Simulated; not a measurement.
# Ta, a composed functional: a self-consistent calculation at fixed positions

Program: an electronic-structure code (development build), plane waves with its own PAW datasets. The system is an isolated atom, molecule or cluster in a periodic box.

## Input

Lengths are in Å, energies in eV and positions fractional. Keys for the starting density, mixing and convergence are left out.

```yaml
crystal:
  lattice:
    - [11.348424, 0.0, 0.0]
    - [0.0, 11.329109, 0.0]
    - [0.0, 0.0, 10.762327]
  atoms:
    - { symbol: Ta, position: [0.5, 0.5, 0.5], spin: 3.0 }
kpoints:
  mp_grid: { grid: [1, 1, 1], shift: [0.0, 0.0, 0.0] }
magnetization:
  spin_polarized: true
scf:
  occupations: { method: fermi_dirac }
hamiltonian:
  pseudopotentials: { kind: paw }
  xc: { exchange: { slater: 0.77, rpw86: 0.23 }, correlation: pbe }
basis:
  ecutwfc: 420
```

## Result

- Free energy: -9681.1193 eV per cell, -9681.1193 eV per atom (its zero depends on the PAW datasets)
- Energy extrapolated to zero smearing: -9680.9498 eV per cell
- Valence electrons: 13
- k-points at the start of the run: 1
- Spin: collinear
- Total spin moment of the cell: about 3.0 μB

Electrons near each atom are the smooth valence density's integral over a sphere (radii in Å: Ta 1.40). The spheres may overlap, only waves up to 11 Å⁻¹ are summed, and the values aren't ionic charges. The spin moments are the program's own, from other spheres that don't overlap.

| Atom | Electrons | Spin moment, μB |
|---|---|---|
| Ta 1 | 10.73 | 3.01 |

Long-wave Fourier components of the smooth valence density, as its integral over the cell times exp(-iG·r), in electrons:

| h k l | d, Å | Re | Im |
|---|---|---|---|
| 1 0 0 | 11.348 | -12.2 | 0.00 |
| 0 1 0 | 11.329 | -12.2 | 0.00 |
| 0 0 1 | 10.762 | -12.1 | 0.00 |
| 1 1 0 | 8.018 | 11.5 | 0.00 |
| 1 -1 0 | 8.018 | 11.5 | 0.00 |
| 1 0 1 | 7.809 | 11.5 | 0.00 |
| 1 0 -1 | 7.809 | 11.5 | 0.00 |
| 0 1 1 | 7.803 | 11.4 | 0.00 |
| 0 1 -1 | 7.803 | 11.4 | 0.00 |
| 1 1 1 | 6.430 | -10.8 | 0.00 |
| 1 1 -1 | 6.430 | -10.8 | 0.00 |
| 1 -1 1 | 6.430 | -10.8 | 0.00 |
| 1 -1 -1 | 6.430 | -10.8 | 0.00 |
| 2 0 0 | 5.674 | 10.3 | 0.00 |

This state isn't known to be the ground state.
